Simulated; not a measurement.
# Dy2As4Cu2, a composed functional: a self-consistent calculation at fixed positions

Program: an electronic-structure code (development build), plane waves with its own PAW datasets. The cell is disordered. It was generated, and needn't be a real material.

## Input

Lengths are in Å, energies in eV and positions fractional. Keys for the starting density, mixing and convergence are left out.

```yaml
crystal:
  lattice:
    - [5.984025, 0.095601, 0.032637]
    - [-0.398614, 4.822861, -0.81297]
    - [1.477011, 0.325571, 5.41366]
  atoms:
    - { symbol: Dy, position: [0.353549, 0.283491, 0.007851] }
    - { symbol: Dy, position: [0.904588, 0.16631, 0.781795] }
    - { symbol: As, position: [0.81984, 0.626538, 0.565337] }
    - { symbol: As, position: [0.106597, 0.716458, 0.912485] }
    - { symbol: As, position: [0.145854, 0.873643, 0.323421] }
    - { symbol: As, position: [0.574781, 0.809584, 0.078798] }
    - { symbol: Cu, position: [0.632579, 0.232749, 0.356599] }
    - { symbol: Cu, position: [0.430105, 0.71781, 0.524359] }
kpoints:
  mp_grid: { grid: [3, 4, 4], shift: [0.0, 0.0, 0.0] }
magnetization:
  spin_polarized: false
scf:
  occupations: { method: fermi_dirac }
  lower_state_search: "off"
hamiltonian:
  pseudopotentials: { kind: paw }
  xc: { exchange: { b88: 0.14, pbe: 0.86 }, correlation: pbe }
basis:
  ecutwfc: 420
```

## Result

- Free energy: -53897.2660 eV per cell, -6737.1582 eV per atom (its zero depends on the PAW datasets)
- Energy extrapolated to zero smearing: -53896.5377 eV per cell
- Valence electrons: 138
- k-points at the start of the run: 26
- Spin: not polarised

Electrons near each atom are the smooth valence density's integral over a sphere (radii in Å: Dy 1.40, As 1.40, Cu 1.40). The spheres may overlap, only waves up to 11 Å⁻¹ are summed, and the values aren't ionic charges.

| Atom | Electrons |
|---|---|
| Dy 1 | 18.01 |
| Dy 2 | 18.06 |
| As 3 | 14.22 |
| As 4 | 14.23 |
| As 5 | 14.33 |
| As 6 | 14.19 |
| Cu 7 | 18.40 |
| Cu 8 | 18.58 |

Long-wave Fourier components of the smooth valence density, as its integral over the cell times exp(-iG·r), in electrons:

| h k l | d, Å | Re | Im |
|---|---|---|---|
| 1 0 0 | 5.761 | -11.6 | 0.82 |
| 0 0 1 | 5.381 | -2.83 | -1.05 |
| 0 1 0 | 4.866 | 5.19 | 11.9 |
| 1 0 1 | 4.580 | 0.14 | 6.56 |
| 0 1 -1 | 3.825 | 5.86 | -6.41 |
| 1 -1 0 | 3.783 | -9.77 | -3.50 |
| 1 1 0 | 3.656 | 20.5 | 1.41 |
| 1 -1 1 | 3.558 | -5.65 | 11.2 |
| 1 0 -1 | 3.499 | 9.73 | -39.8 |
| 0 1 1 | 3.426 | 5.47 | -21.5 |
| 1 1 1 | 3.150 | -11.0 | 17.9 |
| 1 1 -1 | 2.912 | -27.2 | 19.8 |
| 2 0 0 | 2.881 | 8.22 | 0.81 |
| 2 0 1 | 2.874 | -30.4 | -0.49 |

This state isn't known to be the ground state.
